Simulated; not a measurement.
# Te2SbAg, r2SCAN: a self-consistent calculation at fixed positions

Program: an electronic-structure code (development build), plane waves with its own PAW datasets. The cell matches entry 4111783 of the Crystallography Open Database, at 0.971 times its volume per atom.

## Input

Lengths are in Å, energies in eV and positions fractional. Keys for the starting density, mixing and convergence are left out.

```yaml
crystal:
  lattice:
    - [4.24855671, 0.0, 0.0]
    - [0.0, 4.24855671, 0.0]
    - [0.0, 0.0, 6.00837312]
  atoms:
    - { symbol: Te, position: [0.0, 0.0, 0.0] }
    - { symbol: Te, position: [0.5, 0.5, 0.5] }
    - { symbol: Sb, position: [0.0, 0.0, 0.5] }
    - { symbol: Ag, position: [0.5, 0.5, 0.0] }
kpoints:
  mp_grid: { grid: [4, 4, 3], shift: [0.0, 0.0, 0.0] }
magnetization:
  spin_polarized: false
scf:
  occupations: { method: tetrahedron }
  lower_state_search: "off"
hamiltonian:
  pseudopotentials: { kind: paw }
  xc: r2scan
basis:
  ecutwfc: 500
```

## Result

- Free energy: -28092.9928 eV per cell, -7023.2482 eV per atom (its zero depends on the PAW datasets)
- Valence electrons: 66
- k-points at the start of the run: 12
- Spin: not polarised

Electrons near each atom are the smooth valence density's integral over a sphere (radii in Å: Te 1.40, Sb 1.40, Ag 1.40). The spheres may overlap, only waves up to 11 Å⁻¹ are summed, and the values aren't ionic charges.

| Atom | Electrons |
|---|---|
| Te 1 | 14.09 |
| Te 2 | 14.11 |
| Sb 3 | 12.99 |
| Ag 4 | 17.95 |

Long-wave Fourier components of the smooth valence density, as the integral over the cell of the density times exp(-iG·r), in electrons:

| h k l | d, Å | Re | Im |
|---|---|---|---|
| 0 0 1 | 6.008 | 4.33 | 0.00 |
| 0 1 0 | 4.249 | -4.21 | 0.00 |
| 1 0 0 | 4.249 | -4.21 | 0.00 |
| 0 1 1 | 3.469 | -2.65 | 0.00 |
| 0 1 -1 | 3.469 | -2.65 | 0.00 |
| 1 0 1 | 3.469 | -2.65 | 0.00 |
| 1 0 -1 | 3.469 | -2.65 | 0.00 |
| 0 0 2 | 3.004 | 40.3 | 0.00 |
| 1 1 0 | 3.004 | 40.2 | 0.00 |
| 1 -1 0 | 3.004 | 40.2 | 0.00 |
| 1 1 1 | 2.687 | 3.53 | 0.00 |
| 1 1 -1 | 2.687 | 3.53 | 0.00 |
| 1 -1 1 | 2.687 | 3.53 | 0.00 |
| 1 -1 -1 | 2.687 | 3.53 | 0.00 |

This state isn't known to be the ground state.
